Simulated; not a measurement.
# ScO2H2, PBE: a self-consistent calculation at fixed positions

Program: an electronic-structure code (development build), plane waves with its own PAW datasets. The cell is a known structure type with other elements put in, then strained and with its atoms displaced. It was generated, and needn't be a real material.

## Input

Lengths are in Å, energies in eV and positions fractional. Keys for the starting density, mixing and convergence are left out.

```yaml
crystal:
  lattice:
    - [3.464792, 0.093835, 0.054027]
    - [-1.651133, 2.972116, 0.01369]
    - [0.073766, 0.064171, 4.798622]
  atoms:
    - { symbol: Sc, position: [0.027901, 0.030139, 0.005643] }
    - { symbol: O, position: [0.332665, 0.671876, 0.21378] }
    - { symbol: O, position: [0.66494, 0.344557, 0.779634] }
    - { symbol: H, position: [0.3444, 0.684742, 0.413496] }
    - { symbol: H, position: [0.659075, 0.344897, 0.604328] }
kpoints:
  mp_grid: { grid: [6, 6, 4], shift: [0.5, 0.5, 0.5] }
magnetization:
  spin_polarized: false
scf:
  occupations: { method: fermi_dirac, width: 0.0249 }
  lower_state_search: "off"
hamiltonian:
  pseudopotentials: { kind: paw }
  xc: pbe
basis:
  ecutwfc: 420
```

## Result

- Free energy: -3305.0640 eV per cell, -661.0128 eV per atom (its zero depends on the PAW datasets)
- Energy extrapolated to zero smearing: -3305.0612 eV per cell
- Valence electrons: 25
- k-points at the start of the run: 72
- Spin: not polarised

Electrons near each atom are the smooth valence density's integral over a sphere (radii in Å: Sc 1.40, O 0.95, H 0.66). The spheres may overlap, only waves up to 11 Å⁻¹ are summed, and the values aren't ionic charges.

| Atom | Electrons |
|---|---|
| Sc 1 | 9.67 |
| O 2 | 5.88 |
| O 3 | 5.98 |
| H 4 | 1.07 |
| H 5 | 1.45 |

Long-wave Fourier components of the smooth valence density, as its integral over the cell times exp(-iG·r), in electrons:

| h k l | d, Å | Re | Im |
|---|---|---|---|
| 0 0 1 | 4.796 | 9.46 | -0.15 |
| 1 0 0 | 3.072 | 1.22 | -1.15 |
| 0 1 0 | 3.015 | 1.13 | -0.94 |
| 1 -1 0 | 2.934 | 1.54 | -0.22 |
| 1 0 1 | 2.635 | -2.38 | -1.44 |
| 0 1 1 | 2.582 | 12.2 | -1.55 |
| 1 0 -1 | 2.542 | 12.2 | -0.79 |
| 0 1 -1 | 2.523 | -2.24 | -0.28 |
| 1 -1 1 | 2.517 | 12.2 | 0.38 |
| 1 -1 -1 | 2.489 | -2.29 | -0.03 |
| 0 0 2 | 2.398 | -1.69 | -0.70 |
| 1 0 2 | 1.928 | 4.85 | -0.97 |
| 0 1 2 | 1.901 | 7.74 | -0.88 |
| 1 -1 2 | 1.869 | 7.47 | 0.27 |

This state isn't known to be the ground state.
